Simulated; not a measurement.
# Pd4Ca2, r2SCAN: a self-consistent calculation at fixed positions

Program: an electronic-structure code (development build), plane waves with its own PAW datasets. The cell is strained, with displaced atoms. It was generated, and needn't be a real material.

## Input

Lengths are in Å, energies in eV and positions fractional. Keys for the starting density, mixing and convergence are left out.

```yaml
crystal:
  lattice:
    - [-2.109998, 6.35221, 4.866189]
    - [4.177501, -0.022673, 0.010962]
    - [2.064653, 2.075118, -4.831182]
  atoms:
    - { symbol: Pd, position: [0.377237, 0.295637, 0.884142] }
    - { symbol: Pd, position: [0.878438, 0.272298, 0.36941] }
    - { symbol: Pd, position: [0.122988, 0.721494, 0.644018] }
    - { symbol: Pd, position: [0.611154, 0.769638, 0.119553] }
    - { symbol: Ca, position: [0.005044, 0.036497, 0.979562] }
    - { symbol: Ca, position: [0.509396, 0.977363, 0.506896] }
kpoints:
  mp_grid: { grid: [3, 5, 4], shift: [0.0, 0.0, 0.5] }
magnetization:
  spin_polarized: false
scf:
  occupations: { method: fermi_dirac }
  lower_state_search: "off"
hamiltonian:
  pseudopotentials: { kind: paw }
  xc: r2scan
basis:
  ecutwfc: 500
```

## Result

- Free energy: -31586.8602 eV per cell, -5264.4767 eV per atom (its zero depends on the PAW datasets)
- Energy extrapolated to zero smearing: -31586.8174 eV per cell
- Valence electrons: 92
- k-points at the start of the run: 30
- Spin: not polarised

Electrons near each atom are the smooth valence density's integral over a sphere (radii in Å: Pd 1.40, Ca 1.40). The spheres may overlap, only waves up to 11 Å⁻¹ are summed, and the values aren't ionic charges.

| Atom | Electrons |
|---|---|
| Pd 1 | 17.12 |
| Pd 2 | 17.08 |
| Pd 3 | 17.11 |
| Pd 4 | 17.10 |
| Ca 5 | 8.32 |
| Ca 6 | 8.31 |

Long-wave Fourier components of the smooth valence density, as the integral over the cell of the density times exp(-iG·r), in electrons:

| h k l | d, Å | Re | Im |
|---|---|---|---|
| 1 0 0 | 7.752 | -0.73 | -0.78 |
| 0 0 1 | 5.106 | 2.70 | 1.91 |
| 1 0 -1 | 4.845 | -45.7 | -3.97 |
| 2 0 0 | 3.876 | 17.0 | -1.02 |
| 1 0 1 | 3.852 | 12.2 | -0.17 |
| 0 1 0 | 3.844 | 6.38 | -0.21 |
| 1 -1 -1 | 3.829 | 16.9 | -0.03 |
| 1 -1 0 | 3.691 | -2.50 | 7.83 |
| 0 1 1 | 3.654 | -1.32 | -4.41 |
| 2 0 -1 | 3.533 | -1.11 | 0.19 |
| 2 -1 -1 | 3.248 | 1.25 | -3.39 |
| 1 1 0 | 3.240 | -0.88 | 0.74 |
| 2 -1 0 | 2.983 | -34.5 | -6.25 |
| 1 1 1 | 2.950 | -34.2 | 4.18 |

This state isn't known to be the ground state.
